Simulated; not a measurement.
# Rh2Sn4, a composed functional: a self-consistent calculation at fixed positions

Program: an electronic-structure code (development build), plane waves with its own PAW datasets. The cell matches entry 1539290 of the Crystallography Open Database, at 1.022 times its volume per atom.

## Input

Lengths are in Å, energies in eV and positions fractional. Keys for the starting density, mixing and convergence are left out.

```yaml
crystal:
  lattice:
    - [-3.222253, 3.222253, 2.842009]
    - [3.222253, -3.222253, 2.842009]
    - [3.222253, 3.222253, -2.842009]
  atoms:
    - { symbol: Rh, position: [0.25, 0.25, 0.0], spin: 1.0 }
    - { symbol: Rh, position: [0.75, 0.75, 0.0], spin: 1.0 }
    - { symbol: Sn, position: [0.66, 0.16, 0.82] }
    - { symbol: Sn, position: [0.16, 0.34, 0.5] }
    - { symbol: Sn, position: [0.34, 0.84, 0.18] }
    - { symbol: Sn, position: [0.84, 0.66, 0.5] }
kpoints:
  mp_grid: { grid: [3, 3, 2], shift: [0, 0, 0] }
magnetization:
  spin_polarized: true
scf:
  occupations: { method: fermi_dirac }
hamiltonian:
  pseudopotentials: { kind: paw }
  xc:
    exchange: pbe
    correlation: pbe
    exx: { coeff: 0.42, omega: 0.217 }
basis:
  ecutwfc: 420
```

## Result

The hybrid ran on the mesh above. Its free energy and density were then corrected to a 4×4×4 mesh, by adding the change that a PBE run showed between the two meshes.

- Free energy: -36940.3646 eV per cell, -6156.7274 eV per atom (its zero depends on the PAW datasets)
- Valence electrons: 90
- Spin: collinear
- Total spin moment of the cell: about 0.1 μB

Electrons near each atom are the smooth valence density's integral over a sphere (radii in Å: Rh 1.40, Sn 1.40). The spheres may overlap, only waves up to 11 Å⁻¹ are summed, and the values aren't ionic charges. The spin moments are the program's own, from other spheres that don't overlap.

| Atom | Electrons | Spin moment, μB |
|---|---|---|
| Rh 1 | 16.45 | 0.04 |
| Rh 2 | 16.45 | 0.04 |
| Sn 3 | 12.23 | 0.00 |
| Sn 4 | 12.23 | 0.00 |
| Sn 5 | 12.23 | 0.00 |
| Sn 6 | 12.23 | 0.00 |

Long-wave Fourier components of the smooth valence density, as its integral over the cell times exp(-iG·r), in electrons:

| h k l | d, Å | Re | Im |
|---|---|---|---|
| 0 0 1 | 4.557 | 15.4 | 0.00 |
| 1 -1 0 | 4.557 | 15.4 | 0.00 |
| 1 -1 1 | 3.222 | 8.25 | 0.00 |
| 1 -1 -1 | 3.222 | 8.25 | 0.00 |
| 1 1 -1 | 2.842 | 10.4 | 0.00 |
| 0 1 1 | 2.571 | 21.4 | 0.00 |
| 0 1 -2 | 2.571 | -21.5 | 0.00 |
| 1 0 1 | 2.571 | -21.4 | 0.00 |
| 1 0 -2 | 2.571 | 21.5 | 0.00 |
| 1 -2 0 | 2.571 | -21.5 | 0.00 |
| 1 -2 1 | 2.571 | 21.5 | 0.00 |
| 2 -1 0 | 2.571 | 21.5 | 0.00 |
| 2 -1 -1 | 2.571 | -21.5 | 0.00 |
| 0 2 -1 | 2.412 | -24.9 | 0.00 |

This state isn't known to be the ground state.
